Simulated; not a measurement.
# Tl, PBE: a self-consistent calculation at fixed positions

Program: an electronic-structure code (development build), plane waves with its own PAW datasets. The system is an isolated atom, molecule or cluster in a periodic box.

## Input

Lengths are in Å, energies in eV and positions fractional. Keys for the starting density, mixing and convergence are left out.

```yaml
crystal:
  lattice:
    - [10.878645, 0.0, 0.0]
    - [0.0, 10.658484, 0.0]
    - [0.0, 0.0, 11.812226]
  atoms:
    - { symbol: Tl, position: [0.090159, 0.850833, 0.828707] }
kpoints:
  mp_grid: { grid: [1, 1, 1], shift: [0.0, 0.0, 0.0] }
magnetization:
  spin_polarized: false
scf:
  occupations: { method: fermi_dirac }
  lower_state_search: "off"
hamiltonian:
  pseudopotentials: { kind: paw }
  xc: pbe
basis:
  ecutwfc: 420
```

## Result

- Free energy: -11442.1939 eV per cell, -11442.1939 eV per atom (its zero depends on the PAW datasets)
- Energy extrapolated to zero smearing: -11442.0587 eV per cell
- Valence electrons: 13
- k-points at the start of the run: 1
- Spin: not polarised

Electrons near each atom are the smooth valence density's integral over a sphere (radii in Å: Tl 1.40). The spheres may overlap, only waves up to 11 Å⁻¹ are summed, and the values aren't ionic charges.

| Atom | Electrons |
|---|---|
| Tl 1 | 11.14 |

Long-wave Fourier components of the smooth valence density, as its integral over the cell times exp(-iG·r), in electrons:

| h k l | d, Å | Re | Im |
|---|---|---|---|
| 0 0 1 | 11.812 | 5.86 | 10.9 |
| 1 0 0 | 10.879 | 10.3 | -6.56 |
| 0 1 0 | 10.659 | 7.22 | 9.83 |
| 1 0 1 | 8.002 | 10.2 | 5.68 |
| 1 0 -1 | 8.002 | -0.84 | -11.6 |
| 0 1 1 | 7.913 | -4.98 | 10.5 |
| 0 1 -1 | 7.913 | 11.5 | -1.61 |
| 1 1 0 | 7.613 | 10.7 | 4.17 |
| 1 -1 0 | 7.613 | 0.77 | -11.5 |
| 1 1 1 | 6.399 | 1.36 | 10.9 |
| 1 1 -1 | 6.399 | 8.37 | -7.13 |
| 1 -1 1 | 6.399 | 10.0 | -4.56 |
| 1 -1 -1 | 6.399 | -9.31 | -5.86 |
| 0 0 2 | 5.906 | -5.88 | 8.94 |

This state isn't known to be the ground state.
